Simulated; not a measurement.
# F3La, r2SCAN: a self-consistent calculation at fixed positions

Program: an electronic-structure code (development build), plane waves with its own PAW datasets. The cell is strained, with displaced atoms. It was generated, and needn't be a real material.

## Input

Lengths are in Å, energies in eV and positions fractional. Keys for the starting density, mixing and convergence are left out.

```yaml
crystal:
  lattice:
    - [-0.051492, 3.994603, 0.036133]
    - [3.852392, -0.051492, 0.000753]
    - [1.899793, 1.940033, -3.273441]
  atoms:
    - { symbol: F, position: [0.294298, 0.828517, 0.438478] }
    - { symbol: F, position: [0.755419, 0.305792, 0.472668] }
    - { symbol: La, position: [0.921158, 0.007236, 0.022488] }
    - { symbol: F, position: [0.493494, 0.468211, 0.049287] }
kpoints:
  mp_grid: { grid: [5, 5, 6], shift: [0.5, 0.5, 0.5] }
magnetization:
  spin_polarized: false
scf:
  occupations: { method: fermi_dirac }
  lower_state_search: "off"
hamiltonian:
  pseudopotentials: { kind: paw }
  xc: r2scan
basis:
  ecutwfc: 500
```

## Result

- Free energy: -8701.9884 eV per cell, -2175.4971 eV per atom (its zero depends on the PAW datasets)
- Energy extrapolated to zero smearing: -8701.9884 eV per cell
- Valence electrons: 32
- k-points at the start of the run: 75
- Spin: not polarised

Electrons near each atom are the smooth valence density's integral over a sphere (radii in Å: F 0.96, La 1.40). The spheres may overlap, only waves up to 11 Å⁻¹ are summed, and the values aren't ionic charges.

| Atom | Electrons |
|---|---|
| F 1 | 6.80 |
| F 2 | 6.78 |
| La 3 | 8.10 |
| F 4 | 6.76 |

Long-wave Fourier components of the smooth valence density, as its integral over the cell times exp(-iG·r), in electrons:

| h k l | d, Å | Re | Im |
|---|---|---|---|
| 1 0 0 | 3.443 | -3.05 | 2.33 |
| 1 0 1 | 3.386 | -1.03 | 3.25 |
| 0 1 0 | 3.325 | -0.34 | -1.71 |
| 0 1 1 | 3.323 | -0.80 | -0.28 |
| 0 0 1 | 3.292 | -0.97 | -5.58 |
| 1 -1 0 | 2.809 | -1.91 | -1.79 |
| 1 1 1 | 2.736 | -1.47 | 3.74 |
| 1 -1 -1 | 2.150 | 14.4 | 1.67 |
| 1 -1 1 | 2.124 | 12.8 | 3.21 |
| 1 1 0 | 2.118 | 12.8 | -2.85 |
| 1 1 2 | 2.091 | 14.1 | -1.44 |
| 2 0 1 | 1.996 | 12.8 | -0.14 |
| 1 0 -1 | 1.938 | -0.99 | -1.28 |
| 0 2 1 | 1.926 | 11.5 | -4.06 |

This state isn't known to be the ground state.
